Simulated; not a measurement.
# ReB2F6, PBE: a self-consistent calculation at fixed positions

Program: an electronic-structure code (development build), plane waves with its own PAW datasets. The cell is a known structure type with other elements put in, then strained and with its atoms displaced. It was generated, and needn't be a real material.

## Input

Lengths are in Å, energies in eV and positions fractional. Keys for the starting density, mixing and convergence are left out.

```yaml
crystal:
  lattice:
    - [2.958096, 5.087915, 0.086788]
    - [-2.933379, 5.073644, 0.143868]
    - [-0.044411, 0.103613, 4.601716]
  atoms:
    - { symbol: Re, position: [0.013237, 0.007749, 0.01756] }
    - { symbol: B, position: [0.690585, 0.65479, 0.696603] }
    - { symbol: B, position: [0.334136, 0.338216, 0.312833] }
    - { symbol: F, position: [0.342332, 0.820357, 0.256471] }
    - { symbol: F, position: [0.854578, 0.297125, 0.254274] }
    - { symbol: F, position: [0.819453, 0.842151, 0.207873] }
    - { symbol: F, position: [0.173867, 0.150695, 0.773833] }
    - { symbol: F, position: [0.111882, 0.701135, 0.776247] }
    - { symbol: F, position: [0.686738, 0.155655, 0.761653] }
kpoints:
  mp_grid: { grid: [4, 4, 4], shift: [0.5, 0.5, 0.5] }
magnetization:
  spin_polarized: false
scf:
  occupations: { method: fermi_dirac }
  lower_state_search: "off"
hamiltonian:
  pseudopotentials: { kind: paw }
  xc: pbe
basis:
  ecutwfc: 420
```

## Result

- Free energy: -16017.6227 eV per cell, -1779.7359 eV per atom (its zero depends on the PAW datasets)
- Energy extrapolated to zero smearing: -16017.4258 eV per cell
- Valence electrons: 63
- k-points at the start of the run: 32
- Spin: not polarised

Electrons near each atom are the smooth valence density's integral over a sphere (radii in Å: Re 1.40, B 1.15, F 0.96). The spheres may overlap, only waves up to 11 Å⁻¹ are summed, and the values aren't ionic charges.

| Atom | Electrons |
|---|---|
| Re 1 | 14.12 |
| B 2 | 1.70 |
| B 3 | 1.70 |
| F 4 | 6.65 |
| F 5 | 6.71 |
| F 6 | 6.66 |
| F 7 | 6.71 |
| F 8 | 6.67 |
| F 9 | 6.64 |

Long-wave Fourier components of the smooth valence density, as its integral over the cell times exp(-iG·r), in electrons:

| h k l | d, Å | Re | Im |
|---|---|---|---|
| 1 0 0 | 5.107 | 18.3 | 0.83 |
| 0 1 0 | 5.083 | 19.3 | 0.09 |
| 1 1 0 | 5.077 | 16.3 | -1.01 |
| 0 0 1 | 4.598 | 13.3 | -1.07 |
| 1 1 1 | 3.487 | 0.60 | -0.89 |
| 0 1 1 | 3.479 | 17.2 | 0.60 |
| 1 0 1 | 3.427 | 16.9 | 0.94 |
| 1 0 -1 | 3.407 | 4.87 | -1.43 |
| 0 1 -1 | 3.345 | 4.06 | 0.75 |
| 1 1 -1 | 3.334 | 16.3 | 2.48 |
| 1 -1 0 | 2.945 | 0.17 | 0.35 |
| 2 1 0 | 2.942 | -1.63 | 0.77 |
| 1 2 0 | 2.928 | -0.77 | -2.75 |
| 2 0 0 | 2.554 | -6.16 | -0.32 |

This state isn't known to be the ground state.
